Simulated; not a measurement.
# In2V2O8, r2SCAN: a self-consistent calculation at fixed positions

Program: an electronic-structure code (development build), plane waves with its own PAW datasets. The cell matches entry 4336635 of the Crystallography Open Database, at 1.012 times its volume per atom.

## Input

Lengths are in Å, energies in eV and positions fractional. Keys for the starting density, mixing and convergence are left out.

```yaml
crystal:
  lattice:
    - [2.88065378, 4.2632471, 0.0]
    - [2.88065378, -4.2632471, 0.0]
    - [0.0, 0.0, -6.60873585]
  atoms:
    - { symbol: In, position: [0.0, 0.0, 0.0] }
    - { symbol: In, position: [0.0, 0.0, 0.5] }
    - { symbol: V, position: [0.3617, 0.6383, 0.75], spin: 2.0 }
    - { symbol: V, position: [0.6383, 0.3617, 0.25], spin: 2.0 }
    - { symbol: O, position: [0.7399, 0.7737, 0.75] }
    - { symbol: O, position: [0.2601, 0.2263, 0.25] }
    - { symbol: O, position: [0.7737, 0.7399, 0.25] }
    - { symbol: O, position: [0.2263, 0.2601, 0.75] }
    - { symbol: O, position: [0.7492, 0.2508, 0.0427] }
    - { symbol: O, position: [0.2508, 0.7492, 0.5427] }
    - { symbol: O, position: [0.2508, 0.7492, 0.9573] }
    - { symbol: O, position: [0.7492, 0.2508, 0.4573] }
kpoints:
  mp_grid: { grid: [4, 4, 3], shift: [0.0, 0.0, 0.5] }
magnetization:
  spin_polarized: true
scf:
  occupations: { method: fermi_dirac }
hamiltonian:
  pseudopotentials: { kind: paw }
  xc: r2scan
total_charge: 2
basis:
  ecutwfc: 500
```

## Result

- Free energy: -21622.4122 eV per cell, -1801.8677 eV per atom (its zero depends on the PAW datasets)
- Energy extrapolated to zero smearing: -21622.3119 eV per cell
- Valence electrons: 98
- k-points at the start of the run: 14
- Spin: collinear
- Total spin moment of the cell: about -2.0 μB

Electrons near each atom are the smooth valence density's integral over a sphere (radii in Å: In 1.40, V 1.40, O 0.95). The spheres may overlap, only waves up to 11 Å⁻¹ are summed, and the values aren't ionic charges. The spin moments are the program's own, from other spheres that don't overlap.

| Atom | Electrons | Spin moment, μB |
|---|---|---|
| In 1 | 11.42 | -0.01 |
| In 2 | 11.42 | -0.01 |
| V 3 | 14.39 | 0.12 |
| V 4 | 14.39 | 0.12 |
| O 5 | 5.64 | -0.27 |
| O 6 | 5.64 | -0.27 |
| O 7 | 5.64 | -0.27 |
| O 8 | 5.64 | -0.27 |
| O 9 | 5.65 | -0.23 |
| O 10 | 5.65 | -0.23 |
| O 11 | 5.65 | -0.23 |
| O 12 | 5.65 | -0.23 |

Long-wave Fourier components of the smooth valence density, as its integral over the cell times exp(-iG·r), in electrons:

| h k l | d, Å | Re | Im |
|---|---|---|---|
| 0 1 0 | 4.774 | 7.31 | 0.00 |
| 1 0 0 | 4.774 | 7.31 | 0.00 |
| 1 -1 0 | 4.263 | 14.9 | 0.00 |
| 0 1 1 | 3.870 | -19.6 | 0.00 |
| 0 1 -1 | 3.870 | 19.6 | 0.00 |
| 1 0 1 | 3.870 | 19.6 | 0.00 |
| 1 0 -1 | 3.870 | -19.6 | 0.00 |
| 1 -1 1 | 3.583 | -21.9 | 0.00 |
| 1 -1 -1 | 3.583 | 21.9 | 0.00 |
| 0 0 2 | 3.304 | -4.00 | 0.00 |
| 1 1 0 | 2.881 | 30.2 | 0.00 |
| 0 1 2 | 2.717 | 22.8 | 0.00 |
| 0 1 -2 | 2.717 | 22.8 | 0.00 |
| 1 0 2 | 2.717 | 22.8 | 0.00 |

This state isn't known to be the ground state.
